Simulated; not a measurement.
# CaSi6, PBE: a self-consistent calculation at fixed positions

Program: an electronic-structure code (development build), plane waves with its own PAW datasets. The cell is a known structure type with other elements put in, at an estimated volume. It was generated, and needn't be a real material.

## Input

Lengths are in Å, energies in eV and positions fractional. Keys for the starting density, mixing and convergence are left out.

```yaml
crystal:
  lattice:
    - [5.062187, 0.0, 0.0]
    - [0.0, 5.062187, 0.0]
    - [0.0, 0.0, 5.062187]
  atoms:
    - { symbol: Ca, position: [0.5, 0.5, 0.5] }
    - { symbol: Si, position: [0.0, 0.0, 0.293] }
    - { symbol: Si, position: [0.0, 0.0, 0.707] }
    - { symbol: Si, position: [0.293, 0.0, 0.0] }
    - { symbol: Si, position: [0.707, 0.0, 0.0] }
    - { symbol: Si, position: [0.0, 0.293, 0.0] }
    - { symbol: Si, position: [0.0, 0.707, 0.0] }
kpoints:
  mp_grid: { grid: [4, 4, 4], shift: [0.5, 0.5, 0.5] }
magnetization:
  spin_polarized: false
scf:
  occupations: { method: fermi_dirac, width: 0.0267 }
  lower_state_search: "off"
hamiltonian:
  pseudopotentials: { kind: paw }
  xc: pbe
basis:
  ecutwfc: 420
```

## Result

- Free energy: -5619.8086 eV per cell, -802.8298 eV per atom (its zero depends on the PAW datasets)
- Energy extrapolated to zero smearing: -5619.7965 eV per cell
- Valence electrons: 34
- k-points at the start of the run: 4
- Spin: not polarised

Electrons near each atom are the smooth valence density's integral over a sphere (radii in Å: Ca 1.40, Si 1.40). The spheres may overlap, only waves up to 11 Å⁻¹ are summed, and the values aren't ionic charges.

| Atom | Electrons |
|---|---|
| Ca 1 | 8.27 |
| Si 2 | 4.72 |
| Si 3 | 4.72 |
| Si 4 | 4.72 |
| Si 5 | 4.72 |
| Si 6 | 4.72 |
| Si 7 | 4.72 |

Long-wave Fourier components of the smooth valence density, as its integral over the cell times exp(-iG·r), in electrons:

| h k l | d, Å | Re | Im |
|---|---|---|---|
| 0 0 1 | 5.062 | 1.43 | 0.00 |
| 0 1 0 | 5.062 | 1.43 | 0.00 |
| 1 0 0 | 5.062 | 1.43 | 0.00 |
| 0 1 1 | 3.579 | 7.92 | 0.00 |
| 0 1 -1 | 3.579 | 7.92 | 0.00 |
| 1 0 1 | 3.579 | 7.92 | 0.00 |
| 1 0 -1 | 3.579 | 7.92 | 0.00 |
| 1 1 0 | 3.579 | 7.92 | 0.00 |
| 1 -1 0 | 3.579 | 7.92 | 0.00 |
| 1 1 1 | 2.923 | -6.85 | 0.00 |
| 1 1 -1 | 2.923 | -6.85 | 0.00 |
| 1 -1 1 | 2.923 | -6.85 | 0.00 |
| 1 -1 -1 | 2.923 | -6.85 | 0.00 |
| 0 0 2 | 2.531 | 6.45 | 0.00 |

This state isn't known to be the ground state.
